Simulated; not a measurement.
# Tl2NiMoO6, r2SCAN: a self-consistent calculation at fixed positions

Program: an electronic-structure code (development build), plane waves with its own PAW datasets. The cell is a known structure type with other elements put in, then strained and with its atoms displaced. It was generated, and needn't be a real material.

## Input

Lengths are in Å, energies in eV and positions fractional. Keys for the starting density, mixing and convergence are left out.

```yaml
crystal:
  lattice:
    - [0.04338, 3.980162, 3.98902]
    - [3.81562, 0.032128, 4.000272]
    - [3.767791, 3.943586, 0.079956]
  atoms:
    - { symbol: Tl, position: [0.262174, 0.244206, 0.23861] }
    - { symbol: Tl, position: [0.753312, 0.74983, 0.731649] }
    - { symbol: Ni, position: [0.971198, 0.018877, 0.999846] }
    - { symbol: Mo, position: [0.499196, 0.493656, 0.502705] }
    - { symbol: O, position: [0.731963, 0.278063, 0.264155] }
    - { symbol: O, position: [0.252848, 0.750155, 0.259458] }
    - { symbol: O, position: [0.263639, 0.738308, 0.748366] }
    - { symbol: O, position: [0.749122, 0.25773, 0.753564] }
    - { symbol: O, position: [0.257798, 0.26257, 0.745014] }
    - { symbol: O, position: [0.746806, 0.744772, 0.241388] }
kpoints:
  mp_grid: { grid: [4, 4, 4], shift: [0.5, 0.5, 0.0] }
magnetization:
  spin_polarized: false
scf:
  occupations: { method: fermi_dirac, width: 0.0186 }
  lower_state_search: "off"
hamiltonian:
  pseudopotentials: { kind: paw }
  xc: r2scan
basis:
  ecutwfc: 500
```

## Result

- Free energy: -37136.7533 eV per cell, -3713.6753 eV per atom (its zero depends on the PAW datasets)
- Energy extrapolated to zero smearing: -37136.7505 eV per cell
- Valence electrons: 94
- k-points at the start of the run: 32
- Spin: not polarised

Electrons near each atom are the smooth valence density's integral over a sphere (radii in Å: Tl 1.40, Ni 1.38, Mo 1.40, O 0.95). The spheres may overlap, only waves up to 11 Å⁻¹ are summed, and the values aren't ionic charges.

| Atom | Electrons |
|---|---|
| Tl 1 | 11.14 |
| Tl 2 | 11.15 |
| Ni 3 | 18.01 |
| Mo 4 | 14.29 |
| O 5 | 5.87 |
| O 6 | 5.67 |
| O 7 | 5.74 |
| O 8 | 5.72 |
| O 9 | 5.72 |
| O 10 | 5.68 |

Long-wave Fourier components of the smooth valence density, as its integral over the cell times exp(-iG·r), in electrons:

| h k l | d, Å | Re | Im |
|---|---|---|---|
| 1 1 1 | 4.548 | 3.92 | 0.83 |
| 0 1 0 | 4.501 | 3.37 | -2.07 |
| 1 0 0 | 4.479 | 2.99 | 2.70 |
| 0 0 1 | 4.426 | 4.31 | 0.20 |
| 1 1 0 | 3.953 | 17.0 | 1.57 |
| 1 0 1 | 3.945 | 16.7 | 2.33 |
| 0 1 1 | 3.769 | 17.0 | -2.94 |
| 2 1 1 | 2.817 | 24.0 | 3.81 |
| 0 1 -1 | 2.769 | 23.8 | -1.77 |
| 1 2 1 | 2.761 | 24.1 | 1.20 |
| 1 -1 0 | 2.727 | 23.2 | 2.11 |
| 1 1 2 | 2.723 | 23.5 | 5.16 |
| 1 0 -1 | 2.696 | 23.1 | 1.03 |
| 2 2 1 | 2.400 | 6.35 | 1.06 |

This state isn't known to be the ground state.
